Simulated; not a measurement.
# Ga9Ti4, a composed functional: a self-consistent calculation at fixed positions

Program: an electronic-structure code (development build), plane waves with its own PAW datasets. The system is an isolated atom, molecule or cluster in a periodic box.

## Input

Lengths are in Å, energies in eV and positions fractional. Keys for the starting density, mixing and convergence are left out.

```yaml
crystal:
  lattice:
    - [14.661781, 0.0, 0.0]
    - [0.0, 14.661781, 0.0]
    - [0.0, 0.0, 14.661781]
  atoms:
    - { symbol: Ga, position: [0.370952036, 0.370952036, 0.5] }
    - { symbol: Ga, position: [0.370952036, 0.5, 0.366897744] }
    - { symbol: Ga, position: [0.5, 0.5, 0.5] }
    - { symbol: Ga, position: [0.629047964, 0.370952036, 0.5] }
    - { symbol: Ga, position: [0.5, 0.370952036, 0.633102256] }
    - { symbol: Ti, position: [0.5, 0.370952036, 0.366897744] }
    - { symbol: Ga, position: [0.629047964, 0.5, 0.366897744] }
    - { symbol: Ga, position: [0.370952036, 0.629047964, 0.5] }
    - { symbol: Ti, position: [0.370952036, 0.5, 0.633102256] }
    - { symbol: Ga, position: [0.629047964, 0.629047964, 0.5] }
    - { symbol: Ga, position: [0.5, 0.629047964, 0.633102256] }
    - { symbol: Ti, position: [0.5, 0.629047964, 0.366897744] }
    - { symbol: Ti, position: [0.629047964, 0.5, 0.633102256] }
kpoints:
  mp_grid: { grid: [1, 1, 1], shift: [0.0, 0.0, 0.0] }
magnetization:
  spin_polarized: false
scf:
  occupations: { method: fermi_dirac }
  lower_state_search: "off"
hamiltonian:
  pseudopotentials: { kind: paw }
  xc: { exchange: r2scan, correlation: pbe }
basis:
  ecutwfc: 500
```

## Result

- Free energy: -44108.0659 eV per cell, -3392.9281 eV per atom (its zero depends on the PAW datasets)
- Energy extrapolated to zero smearing: -44107.8543 eV per cell
- Valence electrons: 165
- k-points at the start of the run: 1
- Spin: not polarised

Electrons near each atom are the smooth valence density's integral over a sphere (radii in Å: Ga 1.40, Ti 1.40). The spheres may overlap, only waves up to 11 Å⁻¹ are summed, and the values aren't ionic charges.

| Atom | Electrons |
|---|---|
| Ga 1 | 11.96 |
| Ga 2 | 11.95 |
| Ga 3 | 12.43 |
| Ga 4 | 11.96 |
| Ga 5 | 11.95 |
| Ti 6 | 10.65 |
| Ga 7 | 11.95 |
| Ga 8 | 11.96 |
| Ti 9 | 10.65 |
| Ga 10 | 11.96 |
| Ga 11 | 11.95 |
| Ti 12 | 10.65 |
| Ti 13 | 10.65 |

Long-wave Fourier components of the smooth valence density, as its integral over the cell times exp(-iG·r), in electrons:

| h k l | d, Å | Re | Im |
|---|---|---|---|
| 0 0 1 | 14.662 | -130 | 0.00 |
| 0 1 0 | 14.662 | -130 | 0.00 |
| 1 0 0 | 14.662 | -130 | 0.00 |
| 0 1 1 | 10.367 | 101 | 0.91 |
| 0 1 -1 | 10.367 | 101 | -0.91 |
| 1 0 1 | 10.367 | 101 | -0.91 |
| 1 0 -1 | 10.367 | 101 | 0.91 |
| 1 1 0 | 10.367 | 102 | 0.00 |
| 1 -1 0 | 10.367 | 102 | 0.00 |
| 1 1 1 | 8.465 | -79.0 | 0.00 |
| 1 1 -1 | 8.465 | -79.0 | 0.00 |
| 1 -1 1 | 8.465 | -79.0 | 0.00 |
| 1 -1 -1 | 8.465 | -79.0 | 0.00 |
| 0 0 2 | 7.331 | 52.2 | 0.00 |

This state isn't known to be the ground state.
